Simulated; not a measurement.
# Rh3Ta, PBE with spin-orbit coupling: a self-consistent calculation at fixed positions

Program: an electronic-structure code (development build), plane waves with its own PAW datasets. The cell is strained, with displaced atoms. It was generated, and needn't be a real material.

## Input

Lengths are in Å, energies in eV and positions fractional. Keys for the starting density, mixing and convergence are left out.

```yaml
crystal:
  lattice:
    - [3.841909, -0.005522, 0.015589]
    - [-0.005522, 3.900677, 0.014094]
    - [0.015589, 0.014094, 3.92917]
  atoms:
    - { symbol: Rh, position: [0.970659, 0.501965, 0.523684], spin: 1, spin_axis: [0.00397, 0.00359, 0.99999] }
    - { symbol: Rh, position: [0.507946, 0.057003, 0.563277], spin: 1, spin_axis: [0.00397, 0.00359, 0.99999] }
    - { symbol: Rh, position: [0.515792, 0.511369, 0.954269], spin: 1, spin_axis: [0.00397, 0.00359, 0.99999] }
    - { symbol: Ta, position: [0.963401, 0.078248, 0.978409] }
kpoints:
  mp_grid: { grid: [5, 5, 5], shift: [0.5, 0.5, 0.5] }
magnetization:
  noncollinear: true
  spin_orbit: true
scf:
  occupations: { method: fermi_dirac, width: 0.1194 }
hamiltonian:
  pseudopotentials: { kind: paw_fr }
  xc: pbe
basis:
  ecutwfc: 420
```

## Result

- Free energy: -29169.3309 eV per cell, -7292.3327 eV per atom (its zero depends on the PAW datasets)
- Energy extrapolated to zero smearing: -29169.2588 eV per cell
- Valence electrons: 64
- k-points at the start of the run: 125
- Spin: spinor wavefunctions, with every site's spin moment under 0.01 μB

Electrons near each atom are the smooth valence density's integral over a sphere (radii in Å: Rh 1.40, Ta 1.40). The spheres may overlap, only waves up to 11 Å⁻¹ are summed, and the values aren't ionic charges.

| Atom | Electrons |
|---|---|
| Rh 1 | 16.68 |
| Rh 2 | 16.76 |
| Rh 3 | 16.77 |
| Ta 4 | 11.59 |

Long-wave Fourier components of the smooth valence density, as its integral over the cell times exp(-iG·r), in electrons:

| h k l | d, Å | Re | Im |
|---|---|---|---|
| 0 0 1 | 3.929 | -3.81 | 11.7 |
| 0 1 0 | 3.901 | -6.15 | -7.46 |
| 1 0 0 | 3.842 | -4.70 | 6.15 |
| 0 1 1 | 2.778 | -1.58 | 1.06 |
| 0 1 -1 | 2.758 | -4.65 | 0.89 |
| 1 0 1 | 2.758 | -5.25 | -4.32 |
| 1 -1 0 | 2.741 | -4.87 | -1.28 |
| 1 0 -1 | 2.736 | -3.37 | 4.38 |
| 1 1 0 | 2.733 | -3.41 | -0.98 |
| 1 1 1 | 2.255 | 25.4 | -5.13 |
| 1 -1 1 | 2.249 | 26.0 | 4.89 |
| 1 -1 -1 | 2.247 | 24.3 | 7.65 |
| 1 1 -1 | 2.232 | 26.0 | -2.68 |
| 0 0 2 | 1.964 | 19.2 | -2.11 |

This state isn't known to be the ground state.
